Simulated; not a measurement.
# MgCs2As4, r2SCAN with spin-orbit coupling: a self-consistent calculation at fixed positions

Program: an electronic-structure code (development build), plane waves with its own PAW datasets. The cell is a known structure type with other elements put in, at an estimated volume. It was generated, and needn't be a real material.

## Input

Lengths are in Å, energies in eV and positions fractional. Keys for the starting density, mixing and convergence are left out.

```yaml
crystal:
  lattice:
    - [0.0, 4.724692, 0.0]
    - [4.724692, 0.0, 0.0]
    - [2.362346, 2.362346, -7.955512]
  atoms:
    - { symbol: Mg, position: [0.0, 0.0, 0.0] }
    - { symbol: Cs, position: [0.3513, 0.3513, 0.2974] }
    - { symbol: Cs, position: [0.6487, 0.6487, 0.7026] }
    - { symbol: As, position: [0.1472, 0.1472, 0.7056] }
    - { symbol: As, position: [0.8528, 0.8528, 0.2944] }
    - { symbol: As, position: [0.5, 0.0, 0.0] }
    - { symbol: As, position: [0.0, 0.5, 0.0] }
kpoints:
  mp_grid: { grid: [4, 4, 3], shift: [0.0, 0.0, 0.5] }
magnetization:
  noncollinear: true
  spin_orbit: true
scf:
  occupations: { method: fermi_dirac }
hamiltonian:
  pseudopotentials: { kind: paw_fr }
  xc: r2scan
basis:
  ecutwfc: 500
```

## Result

- Free energy: -32715.4375 eV per cell, -4673.6339 eV per atom (its zero depends on the PAW datasets)
- Energy extrapolated to zero smearing: -32715.3568 eV per cell
- Valence electrons: 88
- k-points at the start of the run: 17
- Spin: spinor wavefunctions, with every site's spin moment under 0.01 μB

Electrons near each atom are the smooth valence density's integral over a sphere (radii in Å: Mg 1.40, Cs 1.40, As 1.40). The spheres may overlap, only waves up to 11 Å⁻¹ are summed, and the values aren't ionic charges.

| Atom | Electrons |
|---|---|
| Mg 1 | 9.99 |
| Cs 2 | 6.77 |
| Cs 3 | 6.77 |
| As 4 | 13.95 |
| As 5 | 13.95 |
| As 6 | 13.96 |
| As 7 | 13.96 |

Long-wave Fourier components of the smooth valence density, as its integral over the cell times exp(-iG·r), in electrons:

| h k l | d, Å | Re | Im |
|---|---|---|---|
| 0 0 1 | 7.955 | 25.3 | 0.00 |
| 0 1 0 | 4.529 | 16.9 | 0.00 |
| 0 1 1 | 4.529 | 16.9 | 0.00 |
| 1 0 0 | 4.529 | 16.9 | 0.00 |
| 1 0 1 | 4.529 | 16.9 | 0.00 |
| 0 0 2 | 3.978 | 3.60 | 0.00 |
| 0 1 2 | 3.528 | -5.62 | 0.00 |
| 0 1 -1 | 3.528 | -5.62 | 0.00 |
| 1 0 2 | 3.528 | -5.62 | 0.00 |
| 1 0 -1 | 3.528 | -5.62 | 0.00 |
| 1 1 1 | 3.341 | 14.8 | 0.00 |
| 1 -1 0 | 3.341 | 14.8 | 0.00 |
| 1 1 0 | 3.080 | -20.7 | 0.00 |
| 1 1 2 | 3.080 | -20.7 | 0.00 |

This state isn't known to be the ground state.
